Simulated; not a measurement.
# Sb2Cd2Br2Se4, PBE: a self-consistent calculation at fixed positions

Program: an electronic-structure code (development build), plane waves with its own PAW datasets. The cell is a known structure type with other elements put in, then strained and with its atoms displaced. It was generated, and needn't be a real material.

## Input

Lengths are in Å, energies in eV and positions fractional. Keys for the starting density, mixing and convergence are left out.

```yaml
crystal:
  lattice:
    - [-0.021706, 4.068029, 0.01611]
    - [6.643994, -2.069735, -0.06543]
    - [0.277568, -0.040619, -9.895533]
  atoms:
    - { symbol: Sb, position: [0.318398, 0.575282, 0.311764] }
    - { symbol: Sb, position: [0.721436, 0.39453, 0.708361] }
    - { symbol: Cd, position: [0.059878, 0.010259, 0.02136] }
    - { symbol: Cd, position: [0.05812, 0.033702, 0.500536] }
    - { symbol: Br, position: [0.424104, 0.734515, 0.95697] }
    - { symbol: Br, position: [0.550199, 0.212819, 0.087006] }
    - { symbol: Se, position: [0.334317, 0.70765, 0.523363] }
    - { symbol: Se, position: [0.636754, 0.328498, 0.459144] }
    - { symbol: Se, position: [0.843784, 0.825888, 0.197811] }
    - { symbol: Se, position: [0.102893, 0.107328, 0.73185] }
kpoints:
  mp_grid: { grid: [5, 3, 2], shift: [0.5, 0.0, 0.5] }
magnetization:
  spin_polarized: false
scf:
  occupations: { method: fermi_dirac }
  lower_state_search: "off"
hamiltonian:
  pseudopotentials: { kind: paw }
  xc: pbe
basis:
  ecutwfc: 420
```

## Result

- Free energy: -56919.8006 eV per cell, -5691.9801 eV per atom (its zero depends on the PAW datasets)
- Energy extrapolated to zero smearing: -56919.7924 eV per cell
- Valence electrons: 148
- k-points at the start of the run: 15
- Spin: not polarised

Electrons near each atom are the smooth valence density's integral over a sphere (radii in Å: Sb 1.40, Cd 1.40, Br 1.40, Se 1.40). The spheres may overlap, only waves up to 11 Å⁻¹ are summed, and the values aren't ionic charges.

| Atom | Electrons |
|---|---|
| Sb 1 | 13.15 |
| Sb 2 | 12.90 |
| Cd 3 | 19.28 |
| Cd 4 | 18.77 |
| Br 5 | 6.09 |
| Br 6 | 6.37 |
| Se 7 | 15.16 |
| Se 8 | 15.12 |
| Se 9 | 15.36 |
| Se 10 | 15.09 |

Long-wave Fourier components of the smooth valence density, as its integral over the cell times exp(-iG·r), in electrons:

| h k l | d, Å | Re | Im |
|---|---|---|---|
| 0 0 1 | 9.893 | -24.1 | -4.56 |
| 0 1 0 | 6.629 | 22.0 | -1.67 |
| 0 1 1 | 5.602 | 42.0 | 10.4 |
| 0 1 -1 | 5.416 | -5.30 | 3.04 |
| 0 0 2 | 4.946 | 22.1 | -12.7 |
| 0 1 2 | 4.036 | 23.0 | -15.2 |
| 1 -1 0 | 3.900 | 32.7 | -9.37 |
| 0 1 -2 | 3.896 | 20.3 | 15.7 |
| 1 0 0 | 3.877 | 17.4 | -9.55 |
| 1 -1 -1 | 3.651 | 3.74 | 3.59 |
| 1 0 1 | 3.614 | 13.1 | 11.3 |
| 1 0 -1 | 3.606 | 7.21 | 0.12 |
| 1 -1 1 | 3.606 | 21.5 | -6.06 |
| 0 2 0 | 3.314 | 8.15 | -6.48 |

This state isn't known to be the ground state.
